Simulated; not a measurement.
# NiBe15S16, PBEsol +U: a self-consistent calculation at fixed positions

Program: an electronic-structure code (development build), plane waves with its own PAW datasets. The cell is a crystal's, with a point defect. It was generated, and needn't be a real material.

## Input

Lengths are in Å, energies in eV and positions fractional. Keys for the starting density, mixing and convergence are left out.

```yaml
crystal:
  lattice:
    - [-4.92223858, 4.92223858, 4.92223858]
    - [4.92223858, -4.92223858, 4.92223858]
    - [4.92223858, 4.92223858, -4.92223858]
  atoms:
    - { symbol: Ni, position: [0.0, 0.0, 0.0], spin: 3.0 }
    - { symbol: Be, position: [0.0, 0.25, 0.75] }
    - { symbol: Be, position: [0.0, 0.5, 0.5] }
    - { symbol: Be, position: [0.0, 0.75, 0.25] }
    - { symbol: Be, position: [0.25, 0.0, 0.75] }
    - { symbol: Be, position: [0.25, 0.25, 0.5] }
    - { symbol: Be, position: [0.25, 0.5, 0.25] }
    - { symbol: Be, position: [0.25, 0.75, 0.0] }
    - { symbol: Be, position: [0.5, 0.0, 0.5] }
    - { symbol: Be, position: [0.5, 0.25, 0.25] }
    - { symbol: Be, position: [0.5, 0.5, 0.0] }
    - { symbol: Be, position: [0.5, 0.75, 0.75] }
    - { symbol: Be, position: [0.75, 0.0, 0.25] }
    - { symbol: Be, position: [0.75, 0.25, 0.0] }
    - { symbol: Be, position: [0.75, 0.5, 0.75] }
    - { symbol: Be, position: [0.75, 0.75, 0.5] }
    - { symbol: S, position: [0.25, 0.25, 0.25] }
    - { symbol: S, position: [0.25, 0.5, 0.0] }
    - { symbol: S, position: [0.25, 0.75, 0.75] }
    - { symbol: S, position: [0.25, 0.0, 0.5] }
    - { symbol: S, position: [0.5, 0.25, 0.0] }
    - { symbol: S, position: [0.5, 0.5, 0.75] }
    - { symbol: S, position: [0.5, 0.75, 0.5] }
    - { symbol: S, position: [0.5, 0.0, 0.25] }
    - { symbol: S, position: [0.75, 0.25, 0.75] }
    - { symbol: S, position: [0.75, 0.5, 0.5] }
    - { symbol: S, position: [0.75, 0.75, 0.25] }
    - { symbol: S, position: [0.75, 0.0, 0.0] }
    - { symbol: S, position: [0.0, 0.25, 0.5] }
    - { symbol: S, position: [0.0, 0.5, 0.25] }
    - { symbol: S, position: [0.0, 0.75, 0.0] }
    - { symbol: S, position: [0.0, 0.0, 0.75] }
kpoints:
  mp_grid: { grid: [3, 3, 3], shift: [0.0, 0.0, 0.0] }
magnetization:
  spin_polarized: true
scf:
  occupations: { method: fermi_dirac }
hamiltonian:
  pseudopotentials: { kind: paw }
  xc: pbesol
  hubbard:
    projectors: all-electron-ortho-atomic
    sites: [{ species: Ni, l: d, u_eff: 6.62 }]
basis:
  ecutwfc: 420
total_charge: 1
```

## Result

- Free energy: -21353.8245 eV per cell, -667.3070 eV per atom (its zero depends on the PAW datasets)
- Energy extrapolated to zero smearing: -21353.7597 eV per cell
- Valence electrons: 143
- k-points at the start of the run: 14 (the crystal's symmetry wasn't imposed)
- Spin: collinear
- Total spin moment of the cell: about 1.9 μB

Electrons near each atom are the smooth valence density's integral over a sphere (radii in Å: Ni 1.38, Be 1.31, S 1.32). The spheres may overlap, only waves up to 11 Å⁻¹ are summed, and the values aren't ionic charges. The spin moments are the program's own, from other spheres that don't overlap.

| Atom | Electrons | Spin moment, μB |
|---|---|---|
| Ni 1 | 18.18 | 1.36 |
| Be 2 | 2.25 | 0.00 |
| Be 3 | 2.25 | 0.00 |
| Be 4 | 2.25 | 0.01 |
| Be 5 | 2.25 | 0.00 |
| Be 6 | 2.25 | 0.00 |
| Be 7 | 2.25 | 0.00 |
| Be 8 | 2.25 | 0.01 |
| Be 9 | 2.25 | 0.00 |
| Be 10 | 2.25 | 0.00 |
| Be 11 | 2.25 | 0.00 |
| Be 12 | 2.25 | 0.00 |
| Be 13 | 2.25 | 0.00 |
| Be 14 | 2.25 | 0.00 |
| Be 15 | 2.25 | 0.01 |
| Be 16 | 2.25 | 0.00 |
| S 17 | 5.57 | 0.05 |
| S 18 | 5.49 | 0.00 |
| S 19 | 5.49 | 0.00 |
| S 20 | 5.49 | 0.00 |
| S 21 | 5.49 | 0.00 |
| S 22 | 5.49 | 0.00 |
| S 23 | 5.49 | 0.00 |
| S 24 | 5.49 | 0.00 |
| S 25 | 5.49 | 0.00 |
| S 26 | 5.49 | 0.00 |
| S 27 | 5.49 | 0.00 |
| S 28 | 5.57 | 0.05 |
| S 29 | 5.49 | 0.00 |
| S 30 | 5.49 | 0.00 |
| S 31 | 5.57 | 0.04 |
| S 32 | 5.57 | 0.05 |

Eigenvalues of the Hubbard occupation matrices (spin up; spin down):

- Ni 1 3d: 0.98 0.98 0.98 0.99 0.99; 0.31 0.31 0.95 0.99 0.99

Long-wave Fourier components of the smooth valence density, as its integral over the cell times exp(-iG·r), in electrons:

| h k l | d, Å | Re | Im |
|---|---|---|---|
| 0 0 1 | 6.961 | 15.3 | 0.00 |
| 0 1 0 | 6.961 | 15.3 | -0.02 |
| 0 1 -1 | 6.961 | 15.3 | -0.02 |
| 1 0 0 | 6.961 | 15.3 | 0.00 |
| 1 0 -1 | 6.961 | 15.3 | 0.00 |
| 1 -1 0 | 6.961 | 15.3 | 0.02 |
| 1 1 -1 | 4.922 | 14.7 | -0.01 |
| 1 -1 1 | 4.922 | 14.7 | 0.01 |
| 1 -1 -1 | 4.922 | 14.7 | 0.01 |
| 0 2 -1 | 4.019 | 14.1 | 0.00 |
| 1 1 0 | 4.019 | 14.1 | -0.06 |
| 1 1 -2 | 4.019 | 14.1 | -0.06 |
| 2 0 -1 | 4.019 | 14.2 | 0.02 |
| 2 -1 0 | 4.019 | 14.1 | 0.06 |

This state isn't known to be the ground state.
